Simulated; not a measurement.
# KSr7S8, r2SCAN: a self-consistent calculation at fixed positions

Program: an electronic-structure code (development build), plane waves with its own PAW datasets. The cell is a crystal's, with a point defect. It was generated, and needn't be a real material.

## Input

Lengths are in Å, energies in eV and positions fractional. Keys for the starting density, mixing and convergence are left out.

```yaml
crystal:
  lattice:
    - [0.0, 6.02743042, 6.02743042]
    - [6.02743042, 0.0, 6.02743042]
    - [6.02743042, 6.02743042, 0.0]
  atoms:
    - { symbol: K, position: [0.0, 0.0, 0.0] }
    - { symbol: Sr, position: [0.0, 0.0, 0.5] }
    - { symbol: Sr, position: [0.0, 0.5, 0.0] }
    - { symbol: Sr, position: [0.0, 0.5, 0.5] }
    - { symbol: Sr, position: [0.5, 0.0, 0.0] }
    - { symbol: Sr, position: [0.5, 0.0, 0.5] }
    - { symbol: Sr, position: [0.5, 0.5, 0.0] }
    - { symbol: Sr, position: [0.5, 0.5, 0.5] }
    - { symbol: S, position: [0.25, 0.25, 0.25] }
    - { symbol: S, position: [0.25, 0.25, 0.75], spin: 0.1667 }
    - { symbol: S, position: [0.25, 0.75, 0.25], spin: 0.1667 }
    - { symbol: S, position: [0.25, 0.75, 0.75], spin: 0.1667 }
    - { symbol: S, position: [0.75, 0.25, 0.25], spin: 0.1667 }
    - { symbol: S, position: [0.75, 0.25, 0.75], spin: 0.1667 }
    - { symbol: S, position: [0.75, 0.75, 0.25], spin: 0.1667 }
    - { symbol: S, position: [0.75, 0.75, 0.75] }
kpoints:
  mp_grid: { grid: [3, 3, 3], shift: [0.0, 0.0, 0.0] }
magnetization:
  spin_polarized: true
scf:
  occupations: { method: fermi_dirac, width: 0.0722 }
hamiltonian:
  pseudopotentials: { kind: paw }
  xc: r2scan
basis:
  ecutwfc: 500
```

## Result

- Free energy: -33710.2152 eV per cell, -2106.8885 eV per atom (its zero depends on the PAW datasets)
- Energy extrapolated to zero smearing: -33710.1498 eV per cell
- Valence electrons: 127
- k-points at the start of the run: 4
- Spin: collinear, with every site's spin moment under 0.01 μB

Electrons near each atom are the smooth valence density's integral over a sphere (radii in Å: K 1.40, Sr 1.40, S 1.32). The spheres may overlap, only waves up to 11 Å⁻¹ are summed, and the values aren't ionic charges.

| Atom | Electrons |
|---|---|
| K 1 | 7.92 |
| Sr 2 | 8.02 |
| Sr 3 | 8.02 |
| Sr 4 | 8.02 |
| Sr 5 | 8.02 |
| Sr 6 | 8.02 |
| Sr 7 | 8.02 |
| Sr 8 | 8.03 |
| S 9 | 5.38 |
| S 10 | 5.34 |
| S 11 | 5.34 |
| S 12 | 5.34 |
| S 13 | 5.34 |
| S 14 | 5.34 |
| S 15 | 5.34 |
| S 16 | 5.38 |

Long-wave Fourier components of the smooth valence density, as its integral over the cell times exp(-iG·r), in electrons:

| h k l | d, Å | Re | Im |
|---|---|---|---|
| 0 1 0 | 6.960 | -0.43 | 0.00 |
| 1 0 0 | 6.960 | -0.43 | 0.00 |
| 0 0 1 | 6.960 | -0.43 | 0.00 |
| 1 1 1 | 6.960 | -0.43 | 0.00 |
| 0 1 1 | 6.027 | -0.24 | 0.00 |
| 1 0 1 | 6.027 | -0.24 | 0.00 |
| 1 1 0 | 6.027 | -0.24 | 0.00 |
| 0 1 -1 | 4.262 | 0.12 | 0.00 |
| 1 0 -1 | 4.262 | 0.12 | 0.00 |
| 1 1 2 | 4.262 | 0.12 | 0.00 |
| 1 2 1 | 4.262 | 0.12 | 0.00 |
| 1 -1 0 | 4.262 | 0.12 | 0.00 |
| 2 1 1 | 4.262 | 0.12 | 0.00 |
| 0 2 1 | 3.635 | 0.27 | 0.00 |

This state isn't known to be the ground state.
